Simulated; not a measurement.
# GeBr2, r2SCAN: a self-consistent calculation at fixed positions

Program: an electronic-structure code (development build), plane waves with its own PAW datasets. The cell is a known structure type with other elements put in, then strained and with its atoms displaced. It was generated, and needn't be a real material.

## Input

Lengths are in Å, energies in eV and positions fractional. Keys for the starting density, mixing and convergence are left out.

```yaml
crystal:
  lattice:
    - [3.875364, 0.090723, -0.048939]
    - [-1.859113, 3.30697, 0.111373]
    - [-0.080408, 0.164876, 6.056914]
  atoms:
    - { symbol: Ge, position: [0.051958, 0.959917, 0.995356] }
    - { symbol: Br, position: [0.265134, 0.647123, 0.214255] }
    - { symbol: Br, position: [0.625468, 0.399961, 0.789953] }
kpoints:
  mp_grid: { grid: [5, 5, 3], shift: [0.0, 0.5, 0.0] }
magnetization:
  spin_polarized: false
scf:
  occupations: { method: fermi_dirac, width: 0.1048 }
  lower_state_search: "off"
hamiltonian:
  pseudopotentials: { kind: paw }
  xc: r2scan
basis:
  ecutwfc: 500
```

## Result

- Free energy: -9888.3771 eV per cell, -3296.1257 eV per atom (its zero depends on the PAW datasets)
- Energy extrapolated to zero smearing: -9888.3767 eV per cell
- Valence electrons: 28
- k-points at the start of the run: 38
- Spin: not polarised

Electrons near each atom are the smooth valence density's integral over a sphere (radii in Å: Ge 1.40, Br 1.40). The spheres may overlap, only waves up to 11 Å⁻¹ are summed, and the values aren't ionic charges.

| Atom | Electrons |
|---|---|
| Ge 1 | 13.27 |
| Br 2 | 6.35 |
| Br 3 | 6.27 |

Long-wave Fourier components of the smooth valence density, as its integral over the cell times exp(-iG·r), in electrons:

| h k l | d, Å | Re | Im |
|---|---|---|---|
| 0 0 1 | 6.049 | 15.1 | 0.34 |
| 1 0 0 | 3.423 | 6.93 | -4.21 |
| 0 1 0 | 3.346 | 5.06 | 3.20 |
| 1 -1 0 | 3.283 | 6.48 | -6.40 |
| 0 0 2 | 3.025 | 4.57 | 0.69 |
| 0 1 1 | 2.997 | 12.2 | 2.10 |
| 1 0 1 | 2.983 | 3.96 | -4.60 |
| 1 0 -1 | 2.975 | 13.1 | -1.69 |
| 1 -1 -1 | 2.948 | 3.12 | -8.04 |
| 0 1 -1 | 2.863 | 4.73 | 2.66 |
| 1 -1 1 | 2.827 | 11.7 | -2.69 |
| 0 1 2 | 2.307 | 10.7 | 1.97 |
| 1 -1 -2 | 2.282 | 6.19 | -5.03 |
| 1 0 2 | 2.270 | 7.64 | -2.15 |

This state isn't known to be the ground state.
